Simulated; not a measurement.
# Bi2Au4, a composed functional: a self-consistent calculation at fixed positions

Program: an electronic-structure code (development build), plane waves with its own PAW datasets. The cell is disordered. It was generated, and needn't be a real material.

## Input

Lengths are in Å, energies in eV and positions fractional. Keys for the starting density, mixing and convergence are left out.

```yaml
crystal:
  lattice:
    - [4.747322, 0.00985, -0.303737]
    - [-0.434638, 5.374707, 0.229815]
    - [-0.555565, -0.288457, 5.114591]
  atoms:
    - { symbol: Bi, position: [0.817626, 0.929858, 0.835634] }
    - { symbol: Bi, position: [0.674678, 0.419384, 0.115556] }
    - { symbol: Au, position: [0.460986, 0.281297, 0.592342] }
    - { symbol: Au, position: [0.382376, 0.96957, 0.117953] }
    - { symbol: Au, position: [0.185736, 0.504176, 0.169434] }
    - { symbol: Au, position: [0.929847, 0.880168, 0.36132] }
kpoints:
  mp_grid: { grid: [4, 4, 4], shift: [0.5, 0.5, 0.5] }
magnetization:
  spin_polarized: false
scf:
  occupations: { method: fermi_dirac }
  lower_state_search: "off"
hamiltonian:
  pseudopotentials: { kind: paw }
  xc: { exchange: r2scan, correlation: pbesol }
basis:
  ecutwfc: 500
```

## Result

- Free energy: -77557.5188 eV per cell, -12926.2531 eV per atom (its zero depends on the PAW datasets)
- Energy extrapolated to zero smearing: -77557.4843 eV per cell
- Valence electrons: 106
- k-points at the start of the run: 32
- Spin: not polarised

Electrons near each atom are the smooth valence density's integral over a sphere (radii in Å: Bi 1.40, Au 1.40). The spheres may overlap, only waves up to 11 Å⁻¹ are summed, and the values aren't ionic charges.

| Atom | Electrons |
|---|---|
| Bi 1 | 13.03 |
| Bi 2 | 13.26 |
| Au 3 | 17.92 |
| Au 4 | 18.11 |
| Au 5 | 18.30 |
| Au 6 | 18.10 |

Long-wave Fourier components of the smooth valence density, as its integral over the cell times exp(-iG·r), in electrons:

| h k l | d, Å | Re | Im |
|---|---|---|---|
| 0 1 0 | 5.378 | 8.70 | -2.00 |
| 0 0 1 | 5.076 | 10.4 | -25.7 |
| 1 0 0 | 4.671 | -6.83 | -1.67 |
| 1 0 -1 | 3.776 | 9.93 | 5.37 |
| 0 1 -1 | 3.727 | -12.8 | -0.80 |
| 1 -1 0 | 3.681 | 8.40 | -14.6 |
| 0 1 1 | 3.657 | 7.28 | 12.5 |
| 1 1 0 | 3.390 | -1.13 | 30.5 |
| 1 0 1 | 3.175 | -14.1 | -10.8 |
| 1 -1 -1 | 3.170 | -17.6 | -2.13 |
| 1 1 -1 | 3.016 | -0.23 | -18.3 |
| 1 -1 1 | 2.820 | -18.4 | 18.1 |
| 0 2 0 | 2.689 | 19.4 | 29.3 |
| 1 1 1 | 2.656 | -8.19 | -15.2 |

This state isn't known to be the ground state.
